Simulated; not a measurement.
# Rh2O6La2, r2SCAN: a self-consistent calculation at fixed positions

Program: an electronic-structure code (development build), plane waves with its own PAW datasets. The cell is a known structure type with other elements put in, at an estimated volume. It was generated, and needn't be a real material.

## Input

Lengths are in Å, energies in eV and positions fractional. Keys for the starting density, mixing and convergence are left out.

```yaml
crystal:
  lattice:
    - [4.02781371, 0.0, 0.0]
    - [0.0, 4.02781371, 0.0]
    - [0.0, 0.0, 8.05562741]
  atoms:
    - { symbol: Rh, position: [0.0, 0.0, 0.0], spin: 4.0 }
    - { symbol: Rh, position: [0.0, 0.0, 0.5], spin: 4.0 }
    - { symbol: O, position: [0.5, 0.0, 0.0] }
    - { symbol: O, position: [0.5, 0.0, 0.5] }
    - { symbol: O, position: [0.0, 0.5, 0.0] }
    - { symbol: O, position: [0.0, 0.5, 0.5] }
    - { symbol: O, position: [0.0, 0.0, 0.25] }
    - { symbol: O, position: [0.0, 0.0, 0.75] }
    - { symbol: La, position: [0.5, 0.5, 0.25] }
    - { symbol: La, position: [0.5, 0.5, 0.75] }
kpoints:
  mp_grid: { grid: [5, 5, 3], shift: [0.5, 0.5, 0.0] }
magnetization:
  spin_polarized: true
scf:
  occupations: { method: gaussian, width: 0.064 }
hamiltonian:
  pseudopotentials: { kind: paw }
  xc: r2scan
basis:
  ecutwfc: 500
```

## Result

- Free energy: -28777.3087 eV per cell, -2877.7309 eV per atom (its zero depends on the PAW datasets)
- Energy extrapolated to zero smearing: -28777.3054 eV per cell
- Valence electrons: 92
- k-points at the start of the run: 12
- Spin: collinear
- Total spin moment of the cell: about 0.2 μB

Electrons near each atom are the smooth valence density's integral over a sphere (radii in Å: Rh 1.40, O 0.95, La 1.40). The spheres may overlap, only waves up to 11 Å⁻¹ are summed, and the values aren't ionic charges. The spin moments are the program's own, from other spheres that don't overlap.

| Atom | Electrons | Spin moment, μB |
|---|---|---|
| Rh 1 | 16.78 | 0.08 |
| Rh 2 | 16.78 | 0.08 |
| O 3 | 5.71 | 0.00 |
| O 4 | 5.71 | 0.00 |
| O 5 | 5.71 | 0.00 |
| O 6 | 5.71 | 0.00 |
| O 7 | 5.71 | 0.00 |
| O 8 | 5.71 | 0.00 |
| La 9 | 7.98 | 0.00 |
| La 10 | 7.98 | 0.00 |

Long-wave Fourier components of the smooth valence density, as the integral over the cell of the density times exp(-iG·r), in electrons:

| h k l | d, Å | Re | Im |
|---|---|---|---|
| 0 1 0 | 4.028 | 24.2 | 0.00 |
| 1 0 0 | 4.028 | 24.2 | 0.00 |
| 0 0 2 | 4.028 | 24.2 | 0.00 |
| 1 1 0 | 2.848 | 18.7 | 0.00 |
| 1 -1 0 | 2.848 | 18.7 | 0.00 |
| 0 1 2 | 2.848 | 18.7 | 0.00 |
| 0 1 -2 | 2.848 | 18.7 | 0.00 |
| 1 0 2 | 2.848 | 18.7 | 0.00 |
| 1 0 -2 | 2.848 | 18.7 | 0.00 |
| 1 1 2 | 2.325 | -10.0 | 0.00 |
| 1 1 -2 | 2.325 | -10.0 | 0.00 |
| 1 -1 2 | 2.325 | -10.0 | 0.00 |
| 1 -1 -2 | 2.325 | -10.0 | 0.00 |
| 0 2 0 | 2.014 | 34.6 | 0.00 |

This state isn't known to be the ground state.
